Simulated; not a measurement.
# Os2, r2SCAN: a self-consistent calculation at fixed positions

Program: an electronic-structure code (development build), plane waves with its own PAW datasets. The cell matches entry 1008870 of the Crystallography Open Database, at 0.976 times its volume per atom.

## Input

Lengths are in Å, energies in eV and positions fractional. Keys for the starting density, mixing and convergence are left out.

```yaml
crystal:
  lattice:
    - [2.7015321, 0.0, 0.0]
    - [-1.35076605, 2.33959226, 0.0]
    - [0.0, 0.0, 4.2595743]
  atoms:
    - { symbol: Os, position: [0.3333, 0.6667, 0.25] }
    - { symbol: Os, position: [0.6666, 0.3333, 0.75] }
kpoints:
  mp_grid: { grid: [8, 8, 4], shift: [0.0, 0.0, 0.0] }
magnetization:
  spin_polarized: false
scf:
  occupations: { method: fermi_dirac }
  lower_state_search: "off"
hamiltonian:
  pseudopotentials: { kind: paw }
  xc: r2scan
basis:
  ecutwfc: 500
```

## Result

- Free energy: -22795.2575 eV per cell, -11397.6287 eV per atom (its zero depends on the PAW datasets)
- Energy extrapolated to zero smearing: -22795.2432 eV per cell
- Valence electrons: 32
- k-points at the start of the run: 63
- Spin: not polarised

Electrons near each atom are the smooth valence density's integral over a sphere (radii in Å: Os 1.40). The spheres may overlap, only waves up to 11 Å⁻¹ are summed, and the values aren't ionic charges.

| Atom | Electrons |
|---|---|
| Os 1 | 15.37 |
| Os 2 | 15.37 |

Long-wave Fourier components of the smooth valence density, as its integral over the cell times exp(-iG·r), in electrons:

| h k l | d, Å | Re | Im |
|---|---|---|---|
| 1 0 0 | 2.340 | -6.62 | 0.00 |
| 1 -1 0 | 2.340 | -6.62 | 0.00 |
| 0 1 0 | 2.340 | -6.61 | 0.00 |
| 0 0 2 | 2.130 | -11.3 | 0.00 |
| 1 0 1 | 2.051 | -9.19 | 0.00 |
| 1 0 -1 | 2.051 | 9.19 | 0.00 |
| 1 -1 1 | 2.051 | 9.19 | 0.00 |
| 1 -1 -1 | 2.051 | -9.19 | 0.00 |
| 0 1 1 | 2.051 | 9.19 | 0.00 |
| 0 1 -1 | 2.051 | -9.19 | 0.00 |
| 1 0 2 | 1.575 | 2.94 | 0.00 |
| 1 0 -2 | 1.575 | 2.94 | 0.00 |
| 1 -1 2 | 1.575 | 2.94 | 0.00 |
| 1 -1 -2 | 1.575 | 2.94 | 0.00 |

This state isn't known to be the ground state.
